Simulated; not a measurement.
# O6PdReSr2, a composed functional: a self-consistent calculation at fixed positions

Program: an electronic-structure code (development build), plane waves with its own PAW datasets. The cell is a known structure type with other elements put in, at an estimated volume. It was generated, and needn't be a real material.

## Input

Lengths are in Å, energies in eV and positions fractional. Keys for the starting density, mixing and convergence are left out.

```yaml
crystal:
  lattice:
    - [0.0, 5.623675, 0.0]
    - [5.623675, 0.0, 0.0]
    - [2.811837, 2.811837, -4.000608]
  atoms:
    - { symbol: O, position: [0.2426, 0.2426, 0.5148] }
    - { symbol: O, position: [0.7574, 0.7574, 0.4852] }
    - { symbol: Pd, position: [0.5, 0.5, 0.0] }
    - { symbol: Re, position: [0.0, 0.0, 0.0] }
    - { symbol: Sr, position: [0.75, 0.25, 0.5] }
    - { symbol: Sr, position: [0.25, 0.75, 0.5] }
    - { symbol: O, position: [0.2187, 0.2689, 0.0] }
    - { symbol: O, position: [0.2689, 0.7813, 0.0] }
    - { symbol: O, position: [0.7813, 0.7311, 0.0] }
    - { symbol: O, position: [0.7311, 0.2187, 0.0] }
kpoints:
  mp_grid: { grid: [4, 4, 5], shift: [0.0, 0.0, 0.0] }
magnetization:
  spin_polarized: false
scf:
  occupations: { method: fermi_dirac }
  lower_state_search: "off"
hamiltonian:
  pseudopotentials: { kind: paw }
  xc: { exchange: r2scan, correlation: pbesol }
basis:
  ecutwfc: 500
```

## Result

- Free energy: -28435.5114 eV per cell, -2843.5511 eV per atom (its zero depends on the PAW datasets)
- Energy extrapolated to zero smearing: -28435.3878 eV per cell
- Valence electrons: 89
- k-points at the start of the run: 42
- Spin: not polarised

Electrons near each atom are the smooth valence density's integral over a sphere (radii in Å: O 0.95, Pd 1.40, Re 1.40, Sr 1.40). The spheres may overlap, only waves up to 11 Å⁻¹ are summed, and the values aren't ionic charges.

| Atom | Electrons |
|---|---|
| O 1 | 5.78 |
| O 2 | 5.78 |
| Pd 3 | 17.71 |
| Re 4 | 14.45 |
| Sr 5 | 8.00 |
| Sr 6 | 8.00 |
| O 7 | 5.78 |
| O 8 | 5.78 |
| O 9 | 5.78 |
| O 10 | 5.78 |

Long-wave Fourier components of the smooth valence density, as its integral over the cell times exp(-iG·r), in electrons:

| h k l | d, Å | Re | Im |
|---|---|---|---|
| 0 1 0 | 4.601 | -2.22 | 0.00 |
| 0 1 1 | 4.601 | -2.22 | 0.00 |
| 1 0 0 | 4.601 | -2.22 | 0.00 |
| 1 0 1 | 4.601 | -2.22 | 0.00 |
| 0 0 1 | 4.001 | 22.1 | 0.00 |
| 1 1 1 | 3.977 | 21.5 | 0.00 |
| 1 -1 0 | 3.977 | 21.5 | 0.00 |
| 1 1 0 | 2.820 | 18.0 | 0.00 |
| 1 1 2 | 2.820 | 18.0 | 0.00 |
| 1 -1 1 | 2.820 | 18.0 | 0.00 |
| 1 -1 -1 | 2.820 | 18.0 | 0.00 |
| 0 2 1 | 2.812 | 19.2 | 0.00 |
| 2 0 1 | 2.812 | 19.2 | 0.00 |
| 0 1 -1 | 2.410 | -3.77 | 0.00 |

This state isn't known to be the ground state.
